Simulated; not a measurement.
# Cr3As6, r2SCAN: a self-consistent calculation at fixed positions

Program: an electronic-structure code (development build), plane waves with its own PAW datasets. The cell is a known structure type with other elements put in, at an estimated volume. It was generated, and needn't be a real material.

## Input

Lengths are in Å, energies in eV and positions fractional. Keys for the starting density, mixing and convergence are left out.

```yaml
crystal:
  lattice:
    - [2.534192, 4.389347, 0.0]
    - [-2.534192, 4.389347, 0.0]
    - [0.0, 0.0, 6.920804]
  atoms:
    - { symbol: Cr, position: [0.5, 0.5, 0.5] }
    - { symbol: Cr, position: [0.5, 0.0, 0.83333] }
    - { symbol: Cr, position: [0.0, 0.5, 0.16667] }
    - { symbol: As, position: [0.16667, 0.16667, 0.5] }
    - { symbol: As, position: [0.83333, 0.33334, 0.83333] }
    - { symbol: As, position: [0.66666, 0.16667, 0.16667] }
    - { symbol: As, position: [0.83333, 0.83333, 0.5] }
    - { symbol: As, position: [0.16667, 0.66666, 0.83333] }
    - { symbol: As, position: [0.33334, 0.83333, 0.16667] }
kpoints:
  mp_grid: { grid: [4, 4, 3], shift: [0.0, 0.0, 0.0] }
magnetization:
  spin_polarized: false
scf:
  occupations: { method: gaussian, width: 0.0589 }
  lower_state_search: "off"
hamiltonian:
  pseudopotentials: { kind: paw }
  xc: r2scan
basis:
  ecutwfc: 500
```

## Result

- Free energy: -39329.4526 eV per cell, -4369.9392 eV per atom (its zero depends on the PAW datasets)
- Energy extrapolated to zero smearing: -39329.4382 eV per cell
- Valence electrons: 132
- k-points at the start of the run: 8
- Spin: not polarised

Electrons near each atom are the smooth valence density's integral over a sphere (radii in Å: Cr 1.40, As 1.40). The spheres may overlap, only waves up to 11 Å⁻¹ are summed, and the values aren't ionic charges.

| Atom | Electrons |
|---|---|
| Cr 1 | 13.05 |
| Cr 2 | 13.05 |
| Cr 3 | 13.05 |
| As 4 | 14.01 |
| As 5 | 14.01 |
| As 6 | 14.01 |
| As 7 | 14.01 |
| As 8 | 14.01 |
| As 9 | 14.01 |

Long-wave Fourier components of the smooth valence density, as its integral over the cell times exp(-iG·r), in electrons:

| h k l | d, Å | Re | Im |
|---|---|---|---|
| 0 1 0 | 4.389 | 0.81 | 0.00 |
| 1 0 0 | 4.389 | 0.81 | 0.00 |
| 1 1 0 | 4.389 | 0.81 | 0.00 |
| 0 1 1 | 3.707 | -0.73 | -1.26 |
| 0 1 -1 | 3.707 | -0.73 | 1.26 |
| 1 0 1 | 3.707 | -0.73 | 1.26 |
| 1 0 -1 | 3.707 | -0.73 | -1.26 |
| 1 1 1 | 3.707 | 1.45 | 0.00 |
| 1 1 -1 | 3.707 | 1.45 | 0.00 |
| 0 1 2 | 2.717 | 0.67 | -1.16 |
| 0 1 -2 | 2.717 | 0.67 | 1.16 |
| 1 0 2 | 2.717 | 0.67 | 1.16 |
| 1 0 -2 | 2.717 | 0.67 | -1.16 |
| 1 1 2 | 2.717 | -1.34 | 0.00 |

This state isn't known to be the ground state.
